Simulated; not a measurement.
# Fe2B2Gd, r2SCAN: a self-consistent calculation at fixed positions

Program: an electronic-structure code (development build), plane waves with its own PAW datasets. The cell is strained, with displaced atoms. It was generated, and needn't be a real material.

## Input

Lengths are in Å, energies in eV and positions fractional. Keys for the starting density, mixing and convergence are left out.

```yaml
crystal:
  lattice:
    - [0.035359, 3.554241, -0.064187]
    - [3.4954, 0.035359, 0.062055]
    - [1.682474, 1.880554, -4.783999]
  atoms:
    - { symbol: Fe, position: [0.772388, 0.191544, 0.508633] }
    - { symbol: Fe, position: [0.294201, 0.749661, 0.503815] }
    - { symbol: B, position: [0.403517, 0.358091, 0.248379] }
    - { symbol: B, position: [0.651335, 0.670859, 0.715244] }
    - { symbol: Gd, position: [0.958333, 0.959228, 0.043886] }
kpoints:
  mp_grid: { grid: [6, 5, 4], shift: [0.5, 0.0, 0.0] }
magnetization:
  spin_polarized: false
scf:
  occupations: { method: fermi_dirac }
  lower_state_search: standard
hamiltonian:
  pseudopotentials: { kind: paw }
  xc: r2scan
basis:
  ecutwfc: 500
```

## Result

- Free energy: -18622.7499 eV per cell, -3724.5500 eV per atom (its zero depends on the PAW datasets)
- Energy extrapolated to zero smearing: -18622.6266 eV per cell
- Valence electrons: 56
- k-points at the start of the run: 60
- Spin: not polarised

Electrons near each atom are the smooth valence density's integral over a sphere (radii in Å: Fe 1.40, B 1.15, Gd 1.40). The spheres may overlap, only waves up to 11 Å⁻¹ are summed, and the values aren't ionic charges.

| Atom | Electrons |
|---|---|
| Fe 1 | 16.60 |
| Fe 2 | 16.53 |
| B 3 | 2.91 |
| B 4 | 3.21 |
| Gd 5 | 16.05 |

Long-wave Fourier components of the smooth valence density, as its integral over the cell times exp(-iG·r), in electrons:

| h k l | d, Å | Re | Im |
|---|---|---|---|
| 0 0 1 | 4.778 | -14.6 | -2.85 |
| 1 0 1 | 3.370 | 10.8 | -0.35 |
| 0 1 0 | 3.319 | 13.7 | 3.89 |
| 1 0 0 | 3.290 | 7.06 | 3.72 |
| 0 1 1 | 3.244 | 4.82 | -0.86 |
| 1 1 1 | 2.517 | -9.25 | 3.06 |
| 1 -1 0 | 2.465 | -7.92 | 7.64 |
| 1 0 2 | 2.416 | 8.96 | -2.09 |
| 0 1 -1 | 2.397 | 4.98 | 3.01 |
| 0 0 2 | 2.389 | 24.8 | -6.33 |
| 1 0 -1 | 2.330 | 9.79 | 3.49 |
| 0 1 2 | 2.313 | 11.7 | -1.85 |
| 1 -1 1 | 2.237 | 23.6 | -9.81 |
| 1 1 2 | 2.227 | 25.6 | -2.07 |

This state isn't known to be the ground state.
